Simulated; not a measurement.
# O8W2CuK2, PBE: a self-consistent calculation at fixed positions

Program: an electronic-structure code (development build), plane waves with its own PAW datasets. The cell is a known structure type with other elements put in, at an estimated volume. It was generated, and needn't be a real material.

## Input

Lengths are in Å, energies in eV and positions fractional. Keys for the starting density, mixing and convergence are left out.

```yaml
crystal:
  lattice:
    - [5.46873, 0.0, 0.0]
    - [2.457818, 5.530751, 0.0]
    - [0.453373, 2.141039, 6.102672]
  atoms:
    - { symbol: O, position: [0.2779, 0.2686, 0.089] }
    - { symbol: O, position: [0.7221, 0.7314, 0.911] }
    - { symbol: W, position: [0.2732, 0.9619, 0.3385] }
    - { symbol: W, position: [0.7268, 0.0381, 0.6615] }
    - { symbol: Cu, position: [0.5, 0.5, 0.0] }
    - { symbol: O, position: [0.8479, 0.2218, 0.3494] }
    - { symbol: O, position: [0.1521, 0.7782, 0.6506] }
    - { symbol: K, position: [0.943, 0.573, 0.236] }
    - { symbol: K, position: [0.057, 0.427, 0.764] }
    - { symbol: O, position: [0.2377, 0.7505, 0.181] }
    - { symbol: O, position: [0.7623, 0.2495, 0.819] }
    - { symbol: O, position: [0.664, 0.7878, 0.4381] }
    - { symbol: O, position: [0.336, 0.2122, 0.5619] }
kpoints:
  mp_grid: { grid: [4, 4, 3], shift: [0.0, 0.0, 0.5] }
magnetization:
  spin_polarized: false
scf:
  occupations: { method: methfessel_paxton, width: 0.1498 }
  lower_state_search: "off"
hamiltonian:
  pseudopotentials: { kind: paw }
  xc: pbe
total_charge: 2
basis:
  ecutwfc: 420
```

## Result

- Free energy: -35018.3726 eV per cell, -2693.7210 eV per atom (its zero depends on the PAW datasets)
- Energy extrapolated to zero smearing: -35018.3664 eV per cell
- Valence electrons: 111
- k-points at the start of the run: 26
- Spin: not polarised

Electrons near each atom are the smooth valence density's integral over a sphere (radii in Å: O 0.95, W 1.40, Cu 1.40, K 1.40). The spheres may overlap, only waves up to 11 Å⁻¹ are summed, and the values aren't ionic charges.

| Atom | Electrons |
|---|---|
| O 1 | 5.52 |
| O 2 | 5.52 |
| W 3 | 12.15 |
| W 4 | 12.15 |
| Cu 5 | 17.89 |
| O 6 | 5.49 |
| O 7 | 5.49 |
| K 8 | 8.23 |
| K 9 | 8.23 |
| O 10 | 5.50 |
| O 11 | 5.50 |
| O 12 | 5.48 |
| O 13 | 5.48 |

Long-wave Fourier components of the smooth valence density, as its integral over the cell times exp(-iG·r), in electrons:

| h k l | d, Å | Re | Im |
|---|---|---|---|
| 0 0 1 | 6.103 | 4.04 | 0.00 |
| 0 1 0 | 5.219 | -5.94 | 0.00 |
| 1 0 0 | 4.984 | -6.97 | 0.00 |
| 0 1 1 | 4.835 | -23.0 | 0.00 |
| 1 1 0 | 4.678 | 4.63 | 0.00 |
| 1 1 1 | 4.201 | -3.36 | 0.00 |
| 1 0 -1 | 4.009 | 2.05 | 0.00 |
| 1 0 1 | 3.727 | -27.5 | 0.00 |
| 0 1 -1 | 3.443 | -35.9 | 0.00 |
| 1 1 -1 | 3.362 | 27.2 | 0.00 |
| 0 1 2 | 3.123 | -12.2 | 0.00 |
| 0 0 2 | 3.051 | -0.49 | 0.00 |
| 1 -1 0 | 3.039 | 2.00 | 0.00 |
| 1 -1 -1 | 3.023 | 30.2 | 0.00 |

This state isn't known to be the ground state.
